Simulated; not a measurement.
# Lu2F2Pb2S4, r2SCAN: a self-consistent calculation at fixed positions

Program: an electronic-structure code (development build), plane waves with its own PAW datasets. The cell is a known structure type with other elements put in, at an estimated volume. It was generated, and needn't be a real material.

## Input

Lengths are in Å, energies in eV and positions fractional. Keys for the starting density, mixing and convergence are left out.

```yaml
crystal:
  lattice:
    - [4.001001, 0.0, 0.0]
    - [0.0, 4.001001, 0.0]
    - [0.0, 0.0, 13.549848]
  atoms:
    - { symbol: Lu, position: [0.25, 0.25, 0.1025] }
    - { symbol: Lu, position: [0.75, 0.75, 0.8975] }
    - { symbol: F, position: [0.75, 0.25, 0.0] }
    - { symbol: F, position: [0.25, 0.75, 0.0] }
    - { symbol: Pb, position: [0.25, 0.25, 0.6286] }
    - { symbol: Pb, position: [0.75, 0.75, 0.3714] }
    - { symbol: S, position: [0.25, 0.25, 0.379] }
    - { symbol: S, position: [0.75, 0.75, 0.621] }
    - { symbol: S, position: [0.25, 0.25, 0.811] }
    - { symbol: S, position: [0.75, 0.75, 0.189] }
kpoints:
  mp_grid: { grid: [5, 5, 2], shift: [0.0, 0.0, 0.0] }
magnetization:
  spin_polarized: false
scf:
  occupations: { method: fermi_dirac }
  lower_state_search: "off"
hamiltonian:
  pseudopotentials: { kind: paw }
  xc: r2scan
basis:
  ecutwfc: 500
```

## Result

- Free energy: -58583.9474 eV per cell, -5858.3947 eV per atom (its zero depends on the PAW datasets)
- Energy extrapolated to zero smearing: -58583.9249 eV per cell
- Valence electrons: 116
- k-points at the start of the run: 12
- Spin: not polarised

Electrons near each atom are the smooth valence density's integral over a sphere (radii in Å: Lu 1.40, F 0.96, Pb 1.40, S 1.32). The spheres may overlap, only waves up to 11 Å⁻¹ are summed, and the values aren't ionic charges.

| Atom | Electrons |
|---|---|
| Lu 1 | 22.52 |
| Lu 2 | 22.52 |
| F 3 | 6.75 |
| F 4 | 6.75 |
| Pb 5 | 11.99 |
| Pb 6 | 11.99 |
| S 7 | 5.28 |
| S 8 | 5.28 |
| S 9 | 5.37 |
| S 10 | 5.37 |

Long-wave Fourier components of the smooth valence density, as its integral over the cell times exp(-iG·r), in electrons:

| h k l | d, Å | Re | Im |
|---|---|---|---|
| 0 0 1 | 13.550 | 29.9 | 0.00 |
| 0 0 2 | 6.775 | 17.9 | 0.00 |
| 0 0 3 | 4.517 | 11.2 | 0.00 |
| 0 1 1 | 3.837 | -8.04 | 0.00 |
| 0 1 -1 | 3.837 | 8.04 | 0.00 |
| 1 0 1 | 3.837 | -8.04 | 0.00 |
| 1 0 -1 | 3.837 | 8.04 | 0.00 |
| 0 1 2 | 3.445 | -40.9 | 0.00 |
| 0 1 -2 | 3.445 | 40.9 | 0.00 |
| 1 0 2 | 3.445 | -40.9 | 0.00 |
| 1 0 -2 | 3.445 | 40.9 | 0.00 |
| 0 0 4 | 3.388 | -42.3 | 0.00 |
| 0 1 3 | 2.995 | -28.1 | 0.00 |
| 0 1 -3 | 2.995 | 28.1 | 0.00 |

This state isn't known to be the ground state.
